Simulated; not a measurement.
# Cu4Ag4S4, r2SCAN: a self-consistent calculation at fixed positions

Program: an electronic-structure code (development build), plane waves with its own PAW datasets. The cell matches entry 9011275 of the Crystallography Open Database, at 1.017 times its volume per atom.

## Input

Lengths are in Å, energies in eV and positions fractional. Keys for the starting density, mixing and convergence are left out.

```yaml
crystal:
  lattice:
    - [2.04087969, 3.32705123, -8.01167209]
    - [2.04087969, -3.32705123, 0.0]
    - [2.04087969, 3.32705123, 8.01167209]
  atoms:
    - { symbol: Cu, position: [0.0921, 0.5672, 0.3407] }
    - { symbol: Cu, position: [0.5921, 0.5672, 0.8407] }
    - { symbol: Cu, position: [0.4093, 0.4328, 0.1579] }
    - { symbol: Cu, position: [0.9093, 0.4328, 0.6579] }
    - { symbol: Ag, position: [0.2475, 0.005, 0.7475] }
    - { symbol: Ag, position: [0.7475, 0.005, 0.2475] }
    - { symbol: Ag, position: [0.0025, 0.995, 0.0025] }
    - { symbol: Ag, position: [0.5025, 0.995, 0.5025] }
    - { symbol: S, position: [0.26875, 0.2141, 0.51715] }
    - { symbol: S, position: [0.76875, 0.2141, 0.01715] }
    - { symbol: S, position: [0.23285, 0.7859, 0.98125] }
    - { symbol: S, position: [0.73285, 0.7859, 0.48125] }
kpoints:
  mp_grid: { grid: [3, 5, 3], shift: [0.0, 0.0, 0.0] }
magnetization:
  spin_polarized: true
scf:
  occupations: { method: fermi_dirac }
hamiltonian:
  pseudopotentials: { kind: paw }
  xc: r2scan
basis:
  ecutwfc: 500
```

## Result

- Free energy: -60566.0176 eV per cell, -5047.1681 eV per atom (its zero depends on the PAW datasets)
- Energy extrapolated to zero smearing: -60566.0165 eV per cell
- Valence electrons: 176
- k-points at the start of the run: 16
- Spin: collinear, with every site's spin moment under 0.01 μB

Electrons near each atom are the smooth valence density's integral over a sphere (radii in Å: Cu 1.40, Ag 1.40, S 1.32). The spheres may overlap, only waves up to 11 Å⁻¹ are summed, and the values aren't ionic charges.

| Atom | Electrons |
|---|---|
| Cu 1 | 18.69 |
| Cu 2 | 18.69 |
| Cu 3 | 18.69 |
| Cu 4 | 18.69 |
| Ag 5 | 18.03 |
| Ag 6 | 18.03 |
| Ag 7 | 18.03 |
| Ag 8 | 18.03 |
| S 9 | 5.54 |
| S 10 | 5.54 |
| S 11 | 5.54 |
| S 12 | 5.54 |

Long-wave Fourier components of the smooth valence density, as the integral over the cell of the density times exp(-iG·r), in electrons:

| h k l | d, Å | Re | Im |
|---|---|---|---|
| 2 0 -2 | 4.006 | -20.3 | 1.44 |
| 0 1 0 | 3.479 | 2.01 | 0.00 |
| 1 0 1 | 3.479 | 2.01 | 0.00 |
| 1 -1 1 | 3.327 | 83.4 | 0.00 |
| 0 0 2 | 3.191 | -13.3 | -1.76 |
| 1 1 -1 | 3.191 | -13.3 | 1.76 |
| 2 0 0 | 3.191 | 13.3 | -1.76 |
| 1 -1 -1 | 3.191 | 13.3 | -1.76 |
| 0 1 -2 | 3.073 | 48.8 | 2.79 |
| 2 -1 0 | 3.073 | -48.8 | -2.79 |
| 1 0 -3 | 2.627 | 93.6 | -0.85 |
| 2 1 -2 | 2.627 | 93.6 | -0.85 |
| 2 -1 -2 | 2.627 | 93.6 | -0.85 |
| 3 0 -1 | 2.627 | 93.6 | -0.85 |

This state isn't known to be the ground state.
